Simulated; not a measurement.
# Pb2O7N2Br2, r2SCAN: a self-consistent calculation at fixed positions

Program: an electronic-structure code (development build), plane waves with its own PAW datasets. The cell is a known structure type with other elements put in, then strained and with its atoms displaced. It was generated, and needn't be a real material.

## Input

Lengths are in Å, energies in eV and positions fractional. Keys for the starting density, mixing and convergence are left out.

```yaml
crystal:
  lattice:
    - [-5.599141, -0.019886, 0.006441]
    - [-0.006115, -0.023528, 5.308097]
    - [0.025898, 8.089072, 2.617959]
  atoms:
    - { symbol: Pb, position: [0.002068, 0.121757, 0.755667] }
    - { symbol: Pb, position: [0.997295, 0.876361, 0.240972] }
    - { symbol: O, position: [0.500723, 0.292097, 0.763064] }
    - { symbol: O, position: [0.501577, 0.056837, 0.236495] }
    - { symbol: O, position: [0.284355, 0.672394, 0.623018] }
    - { symbol: O, position: [0.709463, 0.303348, 0.373786] }
    - { symbol: O, position: [0.715968, 0.677348, 0.624769] }
    - { symbol: O, position: [0.285949, 0.302873, 0.377409] }
    - { symbol: "N", position: [0.503149, 0.547286, 0.680379] }
    - { symbol: "N", position: [0.502595, 0.231093, 0.321322] }
    - { symbol: Br, position: [0.750959, 0.76179, 0.999195] }
    - { symbol: Br, position: [0.25056, 0.762896, 0.996761] }
    - { symbol: O, position: [0.001802, 0.279287, 0.003347] }
kpoints:
  mp_grid: { grid: [3, 4, 3], shift: [0.0, 0.0, 0.0] }
magnetization:
  spin_polarized: false
scf:
  occupations: { method: fermi_dirac }
  lower_state_search: "off"
hamiltonian:
  pseudopotentials: { kind: paw }
  xc: r2scan
basis:
  ecutwfc: 500
```

## Result

- Free energy: -34161.2385 eV per cell, -2627.7876 eV per atom (its zero depends on the PAW datasets)
- Energy extrapolated to zero smearing: -34161.1386 eV per cell
- Valence electrons: 94
- k-points at the start of the run: 19
- Spin: not polarised

Electrons near each atom are the smooth valence density's integral over a sphere (radii in Å: Pb 1.40, O 0.95, N 1.02, Br 1.40). The spheres may overlap, only waves up to 11 Å⁻¹ are summed, and the values aren't ionic charges.

| Atom | Electrons |
|---|---|
| Pb 1 | 11.78 |
| Pb 2 | 11.80 |
| O 3 | 5.79 |
| O 4 | 5.77 |
| O 5 | 5.64 |
| O 6 | 5.75 |
| O 7 | 5.66 |
| O 8 | 5.65 |
| N 9 | 5.65 |
| N 10 | 5.77 |
| Br 11 | 6.08 |
| Br 12 | 6.08 |
| O 13 | 5.36 |

Long-wave Fourier components of the smooth valence density, as its integral over the cell times exp(-iG·r), in electrons:

| h k l | d, Å | Re | Im |
|---|---|---|---|
| 0 0 1 | 8.100 | -0.16 | 0.03 |
| 1 0 0 | 5.599 | 3.55 | 0.14 |
| 0 1 0 | 5.057 | 6.90 | -5.80 |
| 0 1 1 | 5.031 | 7.50 | -5.43 |
| 1 0 -1 | 4.621 | 11.8 | -0.01 |
| 1 0 1 | 4.591 | 12.6 | 0.13 |
| 0 0 2 | 4.050 | -19.4 | -0.38 |
| 0 1 -1 | 3.802 | 8.77 | 14.0 |
| 0 1 2 | 3.769 | 8.18 | 13.6 |
| 1 1 0 | 3.761 | 12.9 | 4.58 |
| 1 -1 0 | 3.745 | 13.4 | -4.32 |
| 1 -1 -1 | 3.742 | 12.9 | -4.21 |
| 1 1 1 | 3.742 | 13.4 | 3.78 |
| 1 0 -2 | 3.293 | 1.36 | 0.25 |

This state isn't known to be the ground state.
